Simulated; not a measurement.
# Ba2Zn2Se2O2, PBE: a self-consistent calculation at fixed positions

Program: an electronic-structure code (development build), plane waves with its own PAW datasets. The cell is a slab in vacuum. It was generated, and needn't be a real material.

## Input

Lengths are in Å, energies in eV and positions fractional. Keys for the starting density, mixing and convergence are left out.

```yaml
crystal:
  lattice:
    - [3.984398, 0.0, 0.0]
    - [0.0484, -6.142714, 0.0]
    - [0.0, 0.0, 22.25739969]
  atoms:
    - { symbol: Ba, position: [0.547435, 0.757732, 0.45066309] }
    - { symbol: Ba, position: [0.053135, 0.235816, 0.61252628] }
    - { symbol: Zn, position: [0.573627, 0.754144, 0.61810454] }
    - { symbol: Zn, position: [0.053523, 0.260225, 0.44101443] }
    - { symbol: Se, position: [0.04832, 0.756153, 0.55857464] }
    - { symbol: Se, position: [0.560518, 0.251876, 0.49775229] }
    - { symbol: O, position: [0.051848, 0.983359, 0.38189547] }
    - { symbol: O, position: [0.060302, 0.49531, 0.38664109] }
kpoints:
  mp_grid: { grid: [5, 3, 1], shift: [0.5, 0.0, 0.0] }
magnetization:
  spin_polarized: false
scf:
  occupations: { method: gaussian, width: 0.0463 }
  lower_state_search: "off"
hamiltonian:
  pseudopotentials: { kind: paw }
  xc: pbe
efield:
  axis: 3
  dipole_correction: true
  amplitude: -0.077
basis:
  ecutwfc: 420
```

## Result

- Free energy: -30610.2808 eV per cell, -3826.2851 eV per atom (its zero depends on the PAW datasets)
- Energy extrapolated to zero smearing: -30610.2716 eV per cell
- Valence electrons: 88
- k-points at the start of the run: 8
- Spin: not polarised

Electrons near each atom are the smooth valence density's integral over a sphere (radii in Å: Ba 1.40, Zn 1.40, Se 1.40, O 0.95). The spheres may overlap, only waves up to 11 Å⁻¹ are summed, and the values aren't ionic charges.

| Atom | Electrons |
|---|---|
| Ba 1 | 7.40 |
| Ba 2 | 7.38 |
| Zn 3 | 11.25 |
| Zn 4 | 11.67 |
| Se 5 | 15.17 |
| Se 6 | 15.17 |
| O 7 | 5.32 |
| O 8 | 5.40 |

Long-wave Fourier components of the smooth valence density, as the integral over the cell of the density times exp(-iG·r), in electrons:

| h k l | d, Å | Re | Im |
|---|---|---|---|
| 0 0 1 | 22.257 | -76.1 | 4.50 |
| 0 0 2 | 11.129 | 46.6 | -5.60 |
| 0 0 3 | 7.419 | -13.7 | 2.66 |
| 0 1 0 | 6.143 | 0.98 | 0.74 |
| 0 1 1 | 5.921 | -10.2 | 2.07 |
| 0 1 -1 | 5.921 | 8.93 | 0.33 |
| 0 0 4 | 5.564 | -9.06 | 2.17 |
| 0 1 2 | 5.378 | 16.2 | -7.60 |
| 0 1 -2 | 5.378 | -16.6 | -4.56 |
| 0 1 3 | 4.731 | -18.3 | 13.5 |
| 0 1 -3 | 4.731 | 20.0 | 9.86 |
| 0 0 5 | 4.452 | 15.8 | -5.98 |
| 0 1 4 | 4.124 | 16.9 | -17.3 |
| 0 1 -4 | 4.124 | -18.6 | -13.9 |

This state isn't known to be the ground state.
